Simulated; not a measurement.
# Ru2TeGe2, a composed functional: a self-consistent calculation at fixed positions

Program: an electronic-structure code (development build), plane waves with its own PAW datasets. The cell is a known structure type with other elements put in, at an estimated volume. It was generated, and needn't be a real material.

## Input

Lengths are in Å, energies in eV and positions fractional. Keys for the starting density, mixing and convergence are left out.

```yaml
crystal:
  lattice:
    - [0.0, 4.26242674, 0.0]
    - [4.26242674, 0.0, 0.0]
    - [2.13121288, 2.13121288, -5.01032552]
  atoms:
    - { symbol: Ru, position: [0.75, 0.25, 0.5] }
    - { symbol: Ru, position: [0.25, 0.75, 0.5] }
    - { symbol: Te, position: [0.0, 0.0, 0.0] }
    - { symbol: Ge, position: [0.375, 0.375, 0.25] }
    - { symbol: Ge, position: [0.625, 0.625, 0.75] }
kpoints:
  mp_grid: { grid: [5, 5, 4], shift: [0.5, 0.5, 0.5] }
magnetization:
  spin_polarized: false
scf:
  occupations: { method: fermi_dirac }
  lower_state_search: "off"
hamiltonian:
  pseudopotentials: { kind: paw }
  xc: { exchange: r2scan, correlation: pbesol }
basis:
  ecutwfc: 500
```

## Result

- Free energy: -27416.5266 eV per cell, -5483.3053 eV per atom (its zero depends on the PAW datasets)
- Energy extrapolated to zero smearing: -27416.4683 eV per cell
- Valence electrons: 76
- k-points at the start of the run: 30
- Spin: not polarised

Electrons near each atom are the smooth valence density's integral over a sphere (radii in Å: Ru 1.40, Te 1.40, Ge 1.40). The spheres may overlap, only waves up to 11 Å⁻¹ are summed, and the values aren't ionic charges.

| Atom | Electrons |
|---|---|
| Ru 1 | 15.28 |
| Ru 2 | 15.28 |
| Te 3 | 13.91 |
| Ge 4 | 13.38 |
| Ge 5 | 13.38 |

Long-wave Fourier components of the smooth valence density, as its integral over the cell times exp(-iG·r), in electrons:

| h k l | d, Å | Re | Im |
|---|---|---|---|
| 0 0 1 | 5.010 | -13.6 | 0.00 |
| 0 1 1 | 3.922 | -4.26 | 0.00 |
| 1 0 1 | 3.922 | -4.26 | 0.00 |
| 0 1 0 | 3.922 | -4.26 | 0.00 |
| 1 0 0 | 3.922 | -4.26 | 0.00 |
| 1 1 1 | 3.014 | 9.28 | 0.00 |
| 1 -1 0 | 3.014 | 9.27 | 0.00 |
| 0 1 2 | 2.629 | 20.9 | 0.00 |
| 0 1 -1 | 2.629 | 20.9 | 0.00 |
| 1 0 2 | 2.629 | 20.9 | 0.00 |
| 1 0 -1 | 2.629 | 20.9 | 0.00 |
| 1 1 0 | 2.583 | 24.7 | 0.00 |
| 1 1 2 | 2.583 | 24.7 | 0.00 |
| 1 -1 1 | 2.583 | 24.7 | 0.00 |

This state isn't known to be the ground state.
